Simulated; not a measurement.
# Ti2O4, PBE: a self-consistent calculation at fixed positions

Program: an electronic-structure code (development build), plane waves with its own PAW datasets. The cell is strained, with displaced atoms. It was generated, and needn't be a real material.

## Input

Lengths are in Å, energies in eV and positions fractional. Keys for the starting density, mixing and convergence are left out.

```yaml
crystal:
  lattice:
    - [-1.78184375, 1.82431631, 4.71382387]
    - [1.84269545, -1.79245583, 4.72534719]
    - [1.82511878, 1.83573086, -4.70116008]
  atoms:
    - { symbol: Ti, position: [0.97806496, 0.00054174, 0.00772523] }
    - { symbol: Ti, position: [0.77122665, 0.28216107, 0.52083603] }
    - { symbol: O, position: [0.18272027, 0.229876, 0.05299274] }
    - { symbol: O, position: [0.92040807, 0.45716511, 0.52315071] }
    - { symbol: O, position: [0.58961563, 0.05311887, 0.49363027] }
    - { symbol: O, position: [0.83580552, 0.8573631, 0.0345541] }
kpoints:
  mp_grid: { grid: [5, 5, 7], shift: [0.0, 0.0, 0.0] }
magnetization:
  spin_polarized: false
scf:
  occupations: { method: cold, width: 0.0423 }
  lower_state_search: "off"
hamiltonian:
  pseudopotentials: { kind: paw }
  xc: pbe
basis:
  ecutwfc: 420
```

## Result

- Free energy: -7268.8567 eV per cell, -1211.4761 eV per atom (its zero depends on the PAW datasets)
- Energy extrapolated to zero smearing: -7268.8567 eV per cell
- Valence electrons: 48
- k-points at the start of the run: 88
- Spin: not polarised

Electrons near each atom are the smooth valence density's integral over a sphere (radii in Å: Ti 1.40, O 0.95). The spheres may overlap, only waves up to 11 Å⁻¹ are summed, and the values aren't ionic charges.

| Atom | Electrons |
|---|---|
| Ti 1 | 14.00 |
| Ti 2 | 13.74 |
| O 3 | 5.81 |
| O 4 | 6.21 |
| O 5 | 5.82 |
| O 6 | 6.29 |

Long-wave Fourier components of the smooth valence density, as its integral over the cell times exp(-iG·r), in electrons:

| h k l | d, Å | Re | Im |
|---|---|---|---|
| 1 1 -1 | 4.719 | 0.18 | 3.76 |
| 0 1 0 | 3.433 | 9.91 | -11.7 |
| 1 0 0 | 3.419 | 13.5 | 13.6 |
| 0 1 -1 | 3.404 | 12.6 | 11.9 |
| 1 0 -1 | 3.403 | 12.7 | -11.1 |
| 0 0 1 | 2.621 | -0.23 | -1.30 |
| 1 -1 0 | 2.560 | -0.04 | 2.20 |
| 1 2 -1 | 2.403 | 0.91 | 1.80 |
| 2 1 -1 | 2.393 | -3.55 | 4.79 |
| 1 2 -2 | 2.378 | -3.44 | 3.49 |
| 2 1 -2 | 2.373 | -0.60 | -0.83 |
| 2 2 -2 | 2.360 | 6.41 | 0.07 |
| 1 1 0 | 2.305 | 1.83 | 0.73 |
| 1 1 -2 | 2.278 | 3.54 | -0.13 |

This state isn't known to be the ground state.
